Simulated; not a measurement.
# Cu2S4Mn2, PBEsol: a self-consistent calculation at fixed positions

Program: an electronic-structure code (development build), plane waves with its own PAW datasets. The cell is a known structure type with other elements put in, at an estimated volume. It was generated, and needn't be a real material.

## Input

Lengths are in Å, energies in eV and positions fractional. Keys for the starting density, mixing and convergence are left out.

```yaml
crystal:
  lattice:
    - [0.0, 5.570421, 0.0]
    - [5.570421, 0.0, 0.0]
    - [2.785211, 2.785211, -5.068493]
  atoms:
    - { symbol: Cu, position: [0.0, 0.0, 0.0] }
    - { symbol: Cu, position: [0.75, 0.25, 0.5] }
    - { symbol: S, position: [0.375, 0.415, 0.75] }
    - { symbol: S, position: [0.585, 0.125, 0.25] }
    - { symbol: S, position: [0.875, 0.835, 0.75] }
    - { symbol: S, position: [0.165, 0.625, 0.25] }
    - { symbol: Mn, position: [0.5, 0.5, 0.0] }
    - { symbol: Mn, position: [0.25, 0.75, 0.5] }
kpoints:
  mp_grid: { grid: [4, 4, 4], shift: [0.0, 0.0, 0.0] }
magnetization:
  spin_polarized: false
scf:
  occupations: { method: fermi_dirac, width: 0.1354 }
  lower_state_search: "off"
hamiltonian:
  pseudopotentials: { kind: paw }
  xc: pbesol
total_charge: 1
basis:
  ecutwfc: 420
```

## Result

- Free energy: -24463.2963 eV per cell, -3057.9120 eV per atom (its zero depends on the PAW datasets)
- Energy extrapolated to zero smearing: -24463.0575 eV per cell
- Valence electrons: 91
- k-points at the start of the run: 13
- Spin: not polarised

Electrons near each atom are the smooth valence density's integral over a sphere (radii in Å: Cu 1.40, S 1.32, Mn 1.40). The spheres may overlap, only waves up to 11 Å⁻¹ are summed, and the values aren't ionic charges.

| Atom | Electrons |
|---|---|
| Cu 1 | 18.18 |
| Cu 2 | 18.18 |
| S 3 | 5.35 |
| S 4 | 5.35 |
| S 5 | 5.35 |
| S 6 | 5.35 |
| Mn 7 | 14.80 |
| Mn 8 | 14.80 |

Long-wave Fourier components of the smooth valence density, as its integral over the cell times exp(-iG·r), in electrons:

| h k l | d, Å | Re | Im |
|---|---|---|---|
| 0 1 0 | 4.882 | 2.61 | -2.61 |
| 0 1 1 | 4.882 | 2.61 | 2.61 |
| 1 0 0 | 4.882 | 2.61 | 2.61 |
| 1 0 1 | 4.882 | 2.61 | -2.61 |
| 1 1 0 | 3.110 | 50.5 | 10.5 |
| 1 -1 1 | 3.110 | 50.5 | 10.5 |
| 1 -1 -1 | 3.110 | 50.5 | -10.5 |
| 1 1 2 | 3.110 | 50.5 | -10.5 |
| 0 1 2 | 2.889 | 5.02 | -5.02 |
| 0 1 -1 | 2.889 | 5.02 | 5.02 |
| 1 0 2 | 2.889 | 5.02 | 5.02 |
| 1 0 -1 | 2.889 | 5.02 | -5.02 |
| 0 2 1 | 2.785 | 39.4 | 0.00 |
| 2 0 1 | 2.785 | 39.4 | 0.00 |

This state isn't known to be the ground state.
